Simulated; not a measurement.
# Y2MgH6Mn2Nb2F12, r2SCAN: a self-consistent calculation at fixed positions

Program: an electronic-structure code (development build), plane waves with its own PAW datasets. The cell is a stack of two films. It was generated, and needn't be a real material.

## Input

Lengths are in Å, energies in eV and positions fractional. Keys for the starting density, mixing and convergence are left out.

```yaml
crystal:
  lattice:
    - [5.429272, -0.034823, 0.037587]
    - [-2.684476, -4.445382, -0.068682]
    - [0.101733, 0.155918, 14.597412]
  atoms:
    - { symbol: "Y", position: [0.991667, 0.227236, 0.218095] }
    - { symbol: "Y", position: [0.295921, 0.865654, 0.06287] }
    - { symbol: Mg, position: [0.680129, 0.535185, 0.136284] }
    - { symbol: H, position: [0.031638, 0.714166, 0.20189] }
    - { symbol: H, position: [0.461194, 0.146788, 0.200084] }
    - { symbol: H, position: [0.474997, 0.707792, 0.197763] }
    - { symbol: H, position: [0.306473, 0.368969, 0.074192] }
    - { symbol: H, position: [0.783502, 0.345747, 0.062696] }
    - { symbol: H, position: [0.799924, 0.862594, 0.070177] }
    - { symbol: Mn, position: [0.132054, 0.018762, 0.515851] }
    - { symbol: Mn, position: [0.484284, 0.686816, 0.858892] }
    - { symbol: Nb, position: [0.460128, 0.705148, 0.343654] }
    - { symbol: Nb, position: [0.795221, 0.389392, 0.683992] }
    - { symbol: F, position: [0.785685, 0.94969, 0.417688] }
    - { symbol: F, position: [0.098163, 0.631262, 0.761416] }
    - { symbol: F, position: [0.394573, 0.373626, 0.434128] }
    - { symbol: F, position: [0.770316, 0.042004, 0.759498] }
    - { symbol: F, position: [0.191283, 0.746186, 0.423054] }
    - { symbol: F, position: [0.5349, 0.438624, 0.770793] }
    - { symbol: F, position: [0.487178, 0.114733, 0.602998] }
    - { symbol: F, position: [0.818607, 0.780847, 0.935199] }
    - { symbol: F, position: [0.857003, 0.703587, 0.612232] }
    - { symbol: F, position: [0.185315, 0.37173, 0.936968] }
    - { symbol: F, position: [0.038388, 0.308948, 0.59715] }
    - { symbol: F, position: [0.389536, 0.978474, 0.948368] }
kpoints:
  mp_grid: { grid: [4, 4, 2], shift: [0.0, 0.0, 0.5] }
magnetization:
  spin_polarized: false
scf:
  occupations: { method: fermi_dirac }
  lower_state_search: "off"
hamiltonian:
  pseudopotentials: { kind: paw }
  xc: r2scan
basis:
  ecutwfc: 500
```

## Result

- Free energy: -36396.9624 eV per cell, -1455.8785 eV per atom (its zero depends on the PAW datasets)
- Energy extrapolated to zero smearing: -36396.6922 eV per cell
- Valence electrons: 178
- k-points at the start of the run: 16
- Spin: not polarised

Electrons near each atom are the smooth valence density's integral over a sphere (radii in Å: Y 1.40, Mg 1.40, H 0.66, Mn 1.40, Nb 1.40, F 0.96). The spheres may overlap, only waves up to 11 Å⁻¹ are summed, and the values aren't ionic charges.

| Atom | Electrons |
|---|---|
| Y 1 | 8.76 |
| Y 2 | 9.33 |
| Mg 3 | 9.43 |
| H 4 | 0.66 |
| H 5 | 0.64 |
| H 6 | 0.66 |
| H 7 | 0.63 |
| H 8 | 0.66 |
| H 9 | 0.63 |
| Mn 10 | 14.18 |
| Mn 11 | 14.37 |
| Nb 12 | 11.57 |
| Nb 13 | 12.05 |
| F 14 | 6.77 |
| F 15 | 6.77 |
| F 16 | 6.73 |
| F 17 | 6.71 |
| F 18 | 6.76 |
| F 19 | 6.77 |
| F 20 | 6.77 |
| F 21 | 6.67 |
| F 22 | 6.81 |
| F 23 | 6.66 |
| F 24 | 6.74 |
| F 25 | 6.86 |

Long-wave Fourier components of the smooth valence density, as its integral over the cell times exp(-iG·r), in electrons:

| h k l | d, Å | Re | Im |
|---|---|---|---|
| 0 0 1 | 14.594 | -9.23 | 19.7 |
| 0 0 2 | 7.297 | 7.23 | 4.03 |
| 0 0 3 | 4.865 | -7.55 | -3.78 |
| 1 0 0 | 4.666 | -6.72 | -3.68 |
| 1 -1 0 | 4.610 | 8.68 | 6.97 |
| 0 1 0 | 4.462 | -3.41 | 15.8 |
| 1 0 1 | 4.445 | -27.6 | 4.15 |
| 1 0 -1 | 4.443 | -5.79 | 1.88 |
| 1 -1 1 | 4.426 | 1.37 | 0.27 |
| 1 -1 -1 | 4.367 | -11.3 | 15.1 |
| 0 1 -1 | 4.293 | -14.6 | 19.9 |
| 0 1 1 | 4.241 | -7.83 | 5.80 |
| 1 -1 2 | 3.939 | -22.8 | -3.45 |
| 1 0 2 | 3.932 | 22.1 | -50.9 |

This state isn't known to be the ground state.
